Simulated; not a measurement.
# Ti4Sm4Ge4, PBE: a self-consistent calculation at fixed positions

Program: an electronic-structure code (development build), plane waves with its own PAW datasets. The cell is disordered. It was generated, and needn't be a real material.

## Input

Lengths are in Å, energies in eV and positions fractional. Keys for the starting density, mixing and convergence are left out.

```yaml
crystal:
  lattice:
    - [6.643715, 0.27953, 1.991297]
    - [-0.194523, 6.297169, 1.866986]
    - [-0.017946, 0.469707, 6.488365]
  atoms:
    - { symbol: Ti, position: [0.492913, 0.317153, 0.377031] }
    - { symbol: Ti, position: [0.83534, 0.86312, 0.702445] }
    - { symbol: Ti, position: [0.41738, 0.7443, 0.045929] }
    - { symbol: Ti, position: [0.217252, 0.999549, 0.705905] }
    - { symbol: Sm, position: [0.259137, 0.329155, 0.052546] }
    - { symbol: Sm, position: [0.205322, 0.62391, 0.546378] }
    - { symbol: Sm, position: [0.826851, 0.384463, 0.960052] }
    - { symbol: Sm, position: [0.873718, 0.687537, 0.260102] }
    - { symbol: Ge, position: [0.591095, 0.010379, 0.148168] }
    - { symbol: Ge, position: [0.937049, 0.262282, 0.576064] }
    - { symbol: Ge, position: [0.543713, 0.119137, 0.766657] }
    - { symbol: Ge, position: [0.579957, 0.494341, 0.666528] }
kpoints:
  mp_grid: { grid: [3, 3, 3], shift: [0.0, 0.0, 0.0] }
magnetization:
  spin_polarized: false
scf:
  occupations: { method: fermi_dirac }
  lower_state_search: "off"
hamiltonian:
  pseudopotentials: { kind: paw }
  xc: pbe
basis:
  ecutwfc: 420
```

## Result

- Free energy: -60137.8408 eV per cell, -5011.4867 eV per atom (its zero depends on the PAW datasets)
- Energy extrapolated to zero smearing: -60136.3784 eV per cell
- Valence electrons: 168
- k-points at the start of the run: 14
- Spin: not polarised

Electrons near each atom are the smooth valence density's integral over a sphere (radii in Å: Ti 1.40, Sm 1.40, Ge 1.40). The spheres may overlap, only waves up to 11 Å⁻¹ are summed, and the values aren't ionic charges.

| Atom | Electrons |
|---|---|
| Ti 1 | 10.94 |
| Ti 2 | 10.89 |
| Ti 3 | 10.88 |
| Ti 4 | 10.79 |
| Sm 5 | 13.86 |
| Sm 6 | 13.93 |
| Sm 7 | 13.97 |
| Sm 8 | 13.81 |
| Ge 9 | 13.16 |
| Ge 10 | 13.10 |
| Ge 11 | 13.51 |
| Ge 12 | 13.28 |

Long-wave Fourier components of the smooth valence density, as its integral over the cell times exp(-iG·r), in electrons:

| h k l | d, Å | Re | Im |
|---|---|---|---|
| 1 0 0 | 6.650 | -15.7 | 9.49 |
| 0 1 0 | 6.149 | -10.4 | -12.4 |
| 0 0 1 | 5.857 | -0.09 | 18.2 |
| 0 1 1 | 5.227 | 17.6 | 4.28 |
| 1 0 1 | 5.146 | -14.3 | 5.55 |
| 1 1 1 | 4.677 | -7.81 | 12.2 |
| 1 -1 0 | 4.538 | -10.8 | -7.19 |
| 1 1 0 | 4.492 | -6.43 | 10.6 |
| 1 0 -1 | 3.900 | -12.5 | -0.10 |
| 1 -1 -1 | 3.708 | -12.8 | 7.82 |
| 0 1 -1 | 3.661 | -2.25 | -9.24 |
| 1 -1 1 | 3.477 | -3.98 | 7.07 |
| 2 0 0 | 3.325 | 3.61 | 8.53 |
| 2 0 1 | 3.304 | -0.92 | 5.25 |

This state isn't known to be the ground state.
